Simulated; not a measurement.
# ErBi, LDA: a self-consistent calculation at fixed positions

Program: an electronic-structure code (development build), plane waves with its own PAW datasets. The cell is a known structure type with other elements put in, then strained and with its atoms displaced. It was generated, and needn't be a real material.

## Input

Lengths are in Å, energies in eV and positions fractional. Keys for the starting density, mixing and convergence are left out.

```yaml
crystal:
  lattice:
    - [0.005753, 3.147568, 3.173055]
    - [3.15998, 0.012133, 3.166675]
    - [3.15374, 3.134948, 0.018373]
  atoms:
    - { symbol: Er, position: [0.52778, 0.458823, 0.510862] }
    - { symbol: Bi, position: [0.983501, 0.041542, 0.964473] }
kpoints:
  mp_grid: { grid: [5, 5, 5], shift: [0.0, 0.0, 0.0] }
magnetization:
  spin_polarized: false
scf:
  occupations: { method: fermi_dirac, width: 0.1397 }
  lower_state_search: "off"
hamiltonian:
  pseudopotentials: { kind: paw }
  xc: lda
basis:
  ecutwfc: 420
```

## Result

- Free energy: -23949.3698 eV per cell, -11974.6849 eV per atom (its zero depends on the PAW datasets)
- Energy extrapolated to zero smearing: -23948.9498 eV per cell
- Valence electrons: 37
- k-points at the start of the run: 63
- Spin: not polarised

Electrons near each atom are the smooth valence density's integral over a sphere (radii in Å: Er 1.40, Bi 1.40). The spheres may overlap, only waves up to 11 Å⁻¹ are summed, and the values aren't ionic charges.

| Atom | Electrons |
|---|---|
| Er 1 | 20.01 |
| Bi 2 | 13.07 |

Long-wave Fourier components of the smooth valence density, as its integral over the cell times exp(-iG·r), in electrons:

| h k l | d, Å | Re | Im |
|---|---|---|---|
| 1 1 1 | 3.651 | -6.67 | 0.38 |
| 1 0 0 | 3.642 | -6.46 | 3.82 |
| 0 1 0 | 3.632 | -6.43 | -6.63 |
| 0 0 1 | 3.623 | -6.85 | 3.22 |
| 1 1 0 | 3.161 | 23.2 | -0.05 |
| 0 1 1 | 3.154 | 23.0 | 2.52 |
| 1 0 1 | 3.135 | 22.3 | -0.92 |
| 1 2 1 | 2.237 | 16.3 | 2.12 |
| 2 1 1 | 2.235 | 16.6 | -0.94 |
| 1 0 -1 | 2.228 | 16.7 | -1.85 |
| 1 -1 0 | 2.224 | 15.3 | -2.98 |
| 1 1 2 | 2.223 | 16.5 | 0.88 |
| 0 1 -1 | 2.217 | 15.5 | 1.28 |
| 2 2 1 | 1.910 | -5.81 | -1.31 |

This state isn't known to be the ground state.
